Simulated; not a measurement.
# K, PBEsol: a self-consistent calculation at fixed positions

Program: an electronic-structure code (development build), plane waves with its own PAW datasets. The cell is a known structure type with other elements put in, then strained and with its atoms displaced. It was generated, and needn't be a real material.

## Input

Lengths are in Å, energies in eV and positions fractional. Keys for the starting density, mixing and convergence are left out.

```yaml
crystal:
  lattice:
    - [0.046502, 3.028248, 2.995142]
    - [2.981015, 0.056774, 2.984871]
    - [2.994037, 3.030998, 0.043752]
  atoms:
    - { symbol: K, position: [0.92879, 0.040855, 0.018824] }
kpoints:
  mp_grid: { grid: [5, 5, 5], shift: [0.0, 0.5, 0.0] }
magnetization:
  spin_polarized: false
scf:
  occupations: { method: fermi_dirac, width: 0.0739 }
  lower_state_search: "off"
hamiltonian:
  pseudopotentials: { kind: paw }
  xc: pbesol
basis:
  ecutwfc: 420
```

## Result

- Free energy: -1515.9442 eV per cell, -1515.9442 eV per atom (its zero depends on the PAW datasets)
- Energy extrapolated to zero smearing: -1515.9362 eV per cell
- Valence electrons: 9
- k-points at the start of the run: 63
- Spin: not polarised

Electrons near each atom are the smooth valence density's integral over a sphere (radii in Å: K 1.40). The spheres may overlap, only waves up to 11 Å⁻¹ are summed, and the values aren't ionic charges.

| Atom | Electrons |
|---|---|
| K 1 | 7.82 |

Long-wave Fourier components of the smooth valence density, as its integral over the cell times exp(-iG·r), in electrons:

| h k l | d, Å | Re | Im |
|---|---|---|---|
| 1 1 1 | 3.495 | 5.62 | 0.41 |
| 0 0 1 | 3.427 | 5.52 | -0.66 |
| 1 0 0 | 3.423 | 5.01 | 2.40 |
| 0 1 0 | 3.408 | 5.36 | -1.41 |
| 1 0 1 | 3.000 | 4.76 | 1.63 |
| 1 1 0 | 2.968 | 4.89 | 0.94 |
| 0 1 1 | 2.964 | 4.63 | -1.82 |
| 1 1 2 | 2.130 | 3.30 | -0.15 |
| 2 1 1 | 2.129 | 2.87 | 1.64 |
| 1 2 1 | 2.109 | 3.20 | -0.60 |
| 0 1 -1 | 2.091 | 3.17 | -0.44 |
| 1 -1 0 | 2.088 | 2.43 | 2.07 |
| 1 0 -1 | 2.086 | 2.69 | 1.71 |
| 2 1 2 | 1.826 | 2.24 | 0.95 |

This state isn't known to be the ground state.
